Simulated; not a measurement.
# Bi2Li6, a composed functional: a self-consistent calculation at fixed positions

Program: an electronic-structure code (development build), plane waves with its own PAW datasets. The cell is a known structure type with other elements put in, at an estimated volume. It was generated, and needn't be a real material.

## Input

Lengths are in Å, energies in eV and positions fractional. Keys for the starting density, mixing and convergence are left out.

```yaml
crystal:
  lattice:
    - [2.317142, 4.013404, 0.0]
    - [-2.317142, 4.013404, 0.0]
    - [0.0, 0.0, 8.25023]
  atoms:
    - { symbol: Bi, position: [0.3333, 0.3334, 0.25] }
    - { symbol: Bi, position: [0.6666, 0.6667, 0.75] }
    - { symbol: Li, position: [0.0, 0.0, 0.25] }
    - { symbol: Li, position: [0.0, 0.0, 0.75] }
    - { symbol: Li, position: [0.3333, 0.3334, 0.597] }
    - { symbol: Li, position: [0.6666, 0.6667, 0.097] }
    - { symbol: Li, position: [0.3333, 0.3334, 0.903] }
    - { symbol: Li, position: [0.6667, 0.6667, 0.403] }
kpoints:
  mp_grid: { grid: [3, 3, 1], shift: [0, 0, 0] }
magnetization:
  spin_polarized: false
scf:
  occupations: { method: fermi_dirac }
hamiltonian:
  pseudopotentials: { kind: paw }
  xc: { exchange: pbe, correlation: pbe, exx: { coeff: 0.391 } }
basis:
  ecutwfc: 420
```

## Result

The hybrid ran on the mesh above. Its free energy and density were then corrected to a 5×5×2 mesh, by adding the change that a PBE run showed between the two meshes.

- Free energy: -26029.4355 eV per cell, -3253.6794 eV per atom (its zero depends on the PAW datasets)
- Valence electrons: 48
- k-points at the start of the run: 5
- Spin: not polarised

Electrons near each atom are the smooth valence density's integral over a sphere (radii in Å: Bi 1.40, Li 1.40). The spheres may overlap, only waves up to 11 Å⁻¹ are summed, and the values aren't ionic charges.

| Atom | Electrons |
|---|---|
| Bi 1 | 13.10 |
| Bi 2 | 13.10 |
| Li 3 | 2.81 |
| Li 4 | 2.81 |
| Li 5 | 2.66 |
| Li 6 | 2.66 |
| Li 7 | 2.66 |
| Li 8 | 2.66 |

Long-wave Fourier components of the smooth valence density, as the integral over the cell of the density times exp(-iG·r), in electrons:

| h k l | d, Å | Re | Im |
|---|---|---|---|
| 0 0 2 | 4.125 | -22.6 | 0.00 |
| 0 1 0 | 4.013 | -10.4 | 0.00 |
| 1 0 0 | 4.013 | -10.4 | 0.00 |
| 1 1 0 | 4.013 | -10.4 | 0.00 |
| 0 1 1 | 3.609 | -12.5 | 0.00 |
| 0 1 -1 | 3.609 | 12.5 | 0.00 |
| 1 0 1 | 3.609 | -12.5 | -0.01 |
| 1 0 -1 | 3.609 | 12.5 | 0.00 |
| 1 1 1 | 3.609 | 12.5 | 0.00 |
| 1 1 -1 | 3.609 | -12.5 | 0.00 |
| 0 1 2 | 2.877 | 2.65 | 0.00 |
| 0 1 -2 | 2.877 | 2.65 | 0.00 |
| 1 0 2 | 2.877 | 2.65 | 0.00 |
| 1 0 -2 | 2.877 | 2.65 | 0.00 |

This state isn't known to be the ground state.
